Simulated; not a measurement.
# BaCoO3, a composed functional: a self-consistent calculation at fixed positions

Program: an electronic-structure code (development build), plane waves with its own PAW datasets. The cell is a known structure type with other elements put in, at an estimated volume. It was generated, and needn't be a real material.

## Input

Lengths are in Å, energies in eV and positions fractional. Keys for the starting density, mixing and convergence are left out.

```yaml
crystal:
  lattice:
    - [3.96901151, 0.0, 0.0]
    - [0.0, 3.96901151, 0.0]
    - [0.0, 0.0, 3.99223749]
  atoms:
    - { symbol: Ba, position: [0.0, 0.0, 0.0] }
    - { symbol: Co, position: [0.5, 0.5, 0.5021] }
    - { symbol: O, position: [0.5, 0.5, 0.9847] }
    - { symbol: O, position: [0.5, 0.0, 0.513] }
    - { symbol: O, position: [0.0, 0.5, 0.513] }
kpoints:
  mp_grid: { grid: [5, 5, 5], shift: [0.0, 0.0, 0.5] }
magnetization:
  spin_polarized: false
scf:
  occupations: { method: fermi_dirac, width: 0.0417 }
  lower_state_search: "off"
hamiltonian:
  pseudopotentials: { kind: paw }
  xc: { exchange: { rpw86: 0.54, rpbe: 0.46 }, correlation: lda }
basis:
  ecutwfc: 420
```

## Result

- Free energy: -12958.0025 eV per cell, -2591.6005 eV per atom (its zero depends on the PAW datasets)
- Energy extrapolated to zero smearing: -12957.9731 eV per cell
- Valence electrons: 45
- k-points at the start of the run: 18
- Spin: not polarised

Electrons near each atom are the smooth valence density's integral over a sphere (radii in Å: Ba 1.40, Co 1.39, O 0.95). The spheres may overlap, only waves up to 11 Å⁻¹ are summed, and the values aren't ionic charges.

| Atom | Electrons |
|---|---|
| Ba 1 | 7.45 |
| Co 2 | 17.02 |
| O 3 | 5.64 |
| O 4 | 5.64 |
| O 5 | 5.64 |

Long-wave Fourier components of the smooth valence density, as the integral over the cell of the density times exp(-iG·r), in electrons:

| h k l | d, Å | Re | Im |
|---|---|---|---|
| 0 0 1 | 3.992 | -13.8 | 1.53 |
| 0 1 0 | 3.969 | -13.8 | 0.00 |
| 1 0 0 | 3.969 | -13.8 | 0.00 |
| 0 1 1 | 2.815 | 10.7 | -0.58 |
| 0 1 -1 | 2.815 | 10.7 | 0.58 |
| 1 0 1 | 2.815 | 10.7 | -0.58 |
| 1 0 -1 | 2.815 | 10.7 | 0.58 |
| 1 1 0 | 2.807 | 10.7 | 0.00 |
| 1 -1 0 | 2.807 | 10.7 | 0.00 |
| 1 1 1 | 2.296 | 1.92 | -0.10 |
| 1 1 -1 | 2.296 | 1.92 | 0.10 |
| 1 -1 1 | 2.296 | 1.92 | -0.10 |
| 1 -1 -1 | 2.296 | 1.92 | 0.10 |
| 0 0 2 | 1.996 | 19.4 | -0.64 |

This state isn't known to be the ground state. Spin polarisation was switched off, and a magnetic state may lie much lower.
